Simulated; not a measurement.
# Br4Se4, a composed functional: a self-consistent calculation at fixed positions

Program: an electronic-structure code (development build), plane waves with its own PAW datasets. The cell is a known structure type with other elements put in, at an estimated volume, with no exact symmetry. It was generated, and needn't be a real material.

## Input

Lengths are in Å, energies in eV and positions fractional. Keys for the starting density, mixing and convergence are left out.

```yaml
crystal:
  lattice:
    - [-14.25067949, -0.02992615, -0.1651813]
    - [0.02458245, -3.51961359, 2.73585956]
    - [0.03964132, 3.48847596, 2.69556029]
  atoms:
    - { symbol: Br, position: [0.848029, 0.944344, 0.047043] }
    - { symbol: Br, position: [0.169171, 0.057347, 0.93403] }
    - { symbol: Br, position: [0.668578, 0.400253, 0.59666] }
    - { symbol: Br, position: [0.338354, 0.578109, 0.474795] }
    - { symbol: Se, position: [0.959341, 0.200609, 0.41248] }
    - { symbol: Se, position: [0.046591, 0.404455, 0.183923] }
    - { symbol: Se, position: [0.543431, 0.674652, 0.923102] }
    - { symbol: Se, position: [0.451541, 0.875668, 0.662532] }
kpoints:
  mp_grid: { grid: [2, 4, 4], shift: [0.0, 0.5, 0.5] }
magnetization:
  spin_polarized: false
scf:
  occupations: { method: fermi_dirac, width: 0.0552 }
  lower_state_search: "off"
hamiltonian:
  pseudopotentials: { kind: paw }
  xc: { exchange: { rpbe: 0.66, slater: 0.34 }, correlation: pbe }
basis:
  ecutwfc: 420
```

## Result

- Free energy: -32695.7524 eV per cell, -4086.9691 eV per atom (its zero depends on the PAW datasets)
- Energy extrapolated to zero smearing: -32695.7524 eV per cell
- Valence electrons: 92
- k-points at the start of the run: 16
- Spin: not polarised

Electrons near each atom are the smooth valence density's integral over a sphere (radii in Å: Br 1.40, Se 1.40). The spheres may overlap, only waves up to 11 Å⁻¹ are summed, and the values aren't ionic charges.

| Atom | Electrons |
|---|---|
| Br 1 | 6.07 |
| Br 2 | 6.02 |
| Br 3 | 6.00 |
| Br 4 | 6.29 |
| Se 5 | 15.48 |
| Se 6 | 15.42 |
| Se 7 | 15.19 |
| Se 8 | 15.52 |

Long-wave Fourier components of the smooth valence density, as its integral over the cell times exp(-iG·r), in electrons:

| h k l | d, Å | Re | Im |
|---|---|---|---|
| 1 0 0 | 14.248 | 0.43 | -1.24 |
| 2 0 0 | 7.124 | 38.7 | 0.52 |
| 3 0 0 | 4.749 | 1.00 | -0.91 |
| 0 1 0 | 4.316 | -2.57 | 0.40 |
| 0 0 1 | 4.268 | -0.70 | 0.84 |
| 1 -1 0 | 4.149 | -3.27 | 37.3 |
| 1 1 0 | 4.113 | 0.70 | -37.9 |
| 1 0 -1 | 4.113 | -1.63 | 35.4 |
| 1 0 1 | 4.065 | -2.03 | -32.8 |
| 2 -1 0 | 3.718 | 0.67 | 13.8 |
| 2 0 -1 | 3.696 | 0.48 | -14.2 |
| 2 1 0 | 3.666 | -6.06 | 15.9 |
| 2 0 1 | 3.628 | -1.98 | -19.5 |
| 4 0 0 | 3.562 | 12.0 | 1.22 |

This state isn't known to be the ground state.
